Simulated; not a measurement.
# Br6TeCs2, BLYP: a self-consistent calculation at fixed positions

Program: an electronic-structure code (development build), plane waves with its own PAW datasets. The cell matches entry 7222860 of the Crystallography Open Database, at 1.040 times its volume per atom.

## Input

Lengths are in Å, energies in eV and positions fractional. Keys for the starting density, mixing and convergence are left out.

```yaml
crystal:
  lattice:
    - [0.0, 5.508801, 5.508801]
    - [5.508801, 0.0, 5.508801]
    - [5.508801, 5.508801, 0.0]
  atoms:
    - { symbol: Br, position: [0.7514, 0.2486, 0.2486] }
    - { symbol: Br, position: [0.2486, 0.7514, 0.2486] }
    - { symbol: Br, position: [0.2486, 0.7514, 0.7514] }
    - { symbol: Br, position: [0.7514, 0.2486, 0.7514] }
    - { symbol: Br, position: [0.2486, 0.2486, 0.7514] }
    - { symbol: Br, position: [0.7514, 0.7514, 0.2486] }
    - { symbol: Te, position: [0.0, 0.0, 0.0] }
    - { symbol: Cs, position: [0.25, 0.25, 0.25] }
    - { symbol: Cs, position: [0.75, 0.75, 0.75] }
kpoints:
  mp_grid: { grid: [3, 3, 3], shift: [0.0, 0.0, 0.0] }
magnetization:
  spin_polarized: false
scf:
  occupations: { method: gaussian, width: 0.0272 }
  lower_state_search: "off"
hamiltonian:
  pseudopotentials: { kind: paw }
  xc: blyp
basis:
  ecutwfc: 420
```

## Result

- Free energy: -35154.4552 eV per cell, -3906.0506 eV per atom (its zero depends on the PAW datasets)
- Energy extrapolated to zero smearing: -35154.4552 eV per cell
- Valence electrons: 76
- k-points at the start of the run: 4
- Spin: not polarised

Electrons near each atom are the smooth valence density's integral over a sphere (radii in Å: Br 1.40, Te 1.40, Cs 1.40). The spheres may overlap, only waves up to 11 Å⁻¹ are summed, and the values aren't ionic charges.

| Atom | Electrons |
|---|---|
| Br 1 | 6.04 |
| Br 2 | 6.04 |
| Br 3 | 6.04 |
| Br 4 | 6.04 |
| Br 5 | 6.04 |
| Br 6 | 6.04 |
| Te 7 | 13.80 |
| Cs 8 | 6.67 |
| Cs 9 | 6.67 |

Long-wave Fourier components of the smooth valence density, as its integral over the cell times exp(-iG·r), in electrons:

| h k l | d, Å | Re | Im |
|---|---|---|---|
| 0 0 1 | 6.361 | 14.0 | 0.00 |
| 0 1 0 | 6.361 | 14.0 | 0.00 |
| 1 0 0 | 6.361 | 14.0 | 0.00 |
| 1 1 1 | 6.361 | 14.0 | 0.00 |
| 0 1 1 | 5.509 | 11.5 | 0.00 |
| 1 0 1 | 5.509 | 11.5 | 0.00 |
| 1 1 0 | 5.509 | 11.5 | 0.00 |
| 1 2 1 | 3.895 | 11.6 | 0.00 |
| 2 1 1 | 3.895 | 11.6 | 0.00 |
| 0 1 -1 | 3.895 | 11.6 | 0.00 |
| 1 0 -1 | 3.895 | 11.6 | 0.00 |
| 1 1 2 | 3.895 | 11.6 | 0.00 |
| 1 -1 0 | 3.895 | 11.6 | 0.00 |
| 0 1 2 | 3.322 | 9.93 | 0.00 |

This state isn't known to be the ground state.
